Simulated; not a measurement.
# Pt3Lu, PBE with spin-orbit coupling: a self-consistent calculation at fixed positions

Program: an electronic-structure code (development build), plane waves with its own PAW datasets. The cell is strained, with displaced atoms. It was generated, and needn't be a real material.

## Input

Lengths are in Å, energies in eV and positions fractional. Keys for the starting density, mixing and convergence are left out.

```yaml
crystal:
  lattice:
    - [4.0605, -0.029577, -0.060206]
    - [-0.029577, 4.191778, 0.17391]
    - [-0.060206, 0.17391, 4.123654]
  atoms:
    - { symbol: Pt, position: [0.006198, 0.461358, 0.478182] }
    - { symbol: Pt, position: [0.528488, 0.038949, 0.457216] }
    - { symbol: Pt, position: [0.518476, 0.518293, 0.998126] }
    - { symbol: Lu, position: [0.99507, 0.001653, 0.940486] }
kpoints:
  mp_grid: { grid: [5, 4, 5], shift: [0.5, 0.5, 0.5] }
magnetization:
  noncollinear: true
  spin_orbit: true
scf:
  occupations: { method: methfessel_paxton, width: 0.08 }
hamiltonian:
  pseudopotentials: { kind: paw_fr }
  xc: pbe
basis:
  ecutwfc: 420
```

## Result

- Free energy: -52425.6644 eV per cell, -13106.4161 eV per atom (its zero depends on the PAW datasets)
- Energy extrapolated to zero smearing: -52425.6643 eV per cell
- Valence electrons: 79
- k-points at the start of the run: 50
- Spin: spinor wavefunctions, with every site's spin moment under 0.01 μB

Electrons near each atom are the smooth valence density's integral over a sphere (radii in Å: Pt 1.40, Lu 1.40). The spheres may overlap, only waves up to 11 Å⁻¹ are summed, and the values aren't ionic charges.

| Atom | Electrons |
|---|---|
| Pt 1 | 17.03 |
| Pt 2 | 17.05 |
| Pt 3 | 16.98 |
| Lu 4 | 23.15 |

Long-wave Fourier components of the smooth valence density, as its integral over the cell times exp(-iG·r), in electrons:

| h k l | d, Å | Re | Im |
|---|---|---|---|
| 0 1 0 | 4.181 | 6.52 | -5.26 |
| 0 0 1 | 4.112 | 5.65 | 2.04 |
| 1 0 0 | 4.059 | 6.70 | 4.08 |
| 0 1 1 | 3.062 | 4.51 | 11.2 |
| 1 0 -1 | 2.931 | 4.57 | -7.10 |
| 1 -1 0 | 2.930 | 6.80 | 3.00 |
| 1 1 0 | 2.894 | 7.21 | 0.12 |
| 1 0 1 | 2.848 | 5.07 | 7.57 |
| 0 1 -1 | 2.817 | 6.45 | 1.19 |
| 1 -1 -1 | 2.481 | 39.7 | -10.4 |
| 1 1 1 | 2.409 | 38.2 | 5.37 |
| 1 1 -1 | 2.326 | 35.5 | -11.5 |
| 1 -1 1 | 2.302 | 36.3 | 7.26 |
| 0 2 0 | 2.090 | 31.8 | -1.87 |

This state isn't known to be the ground state.
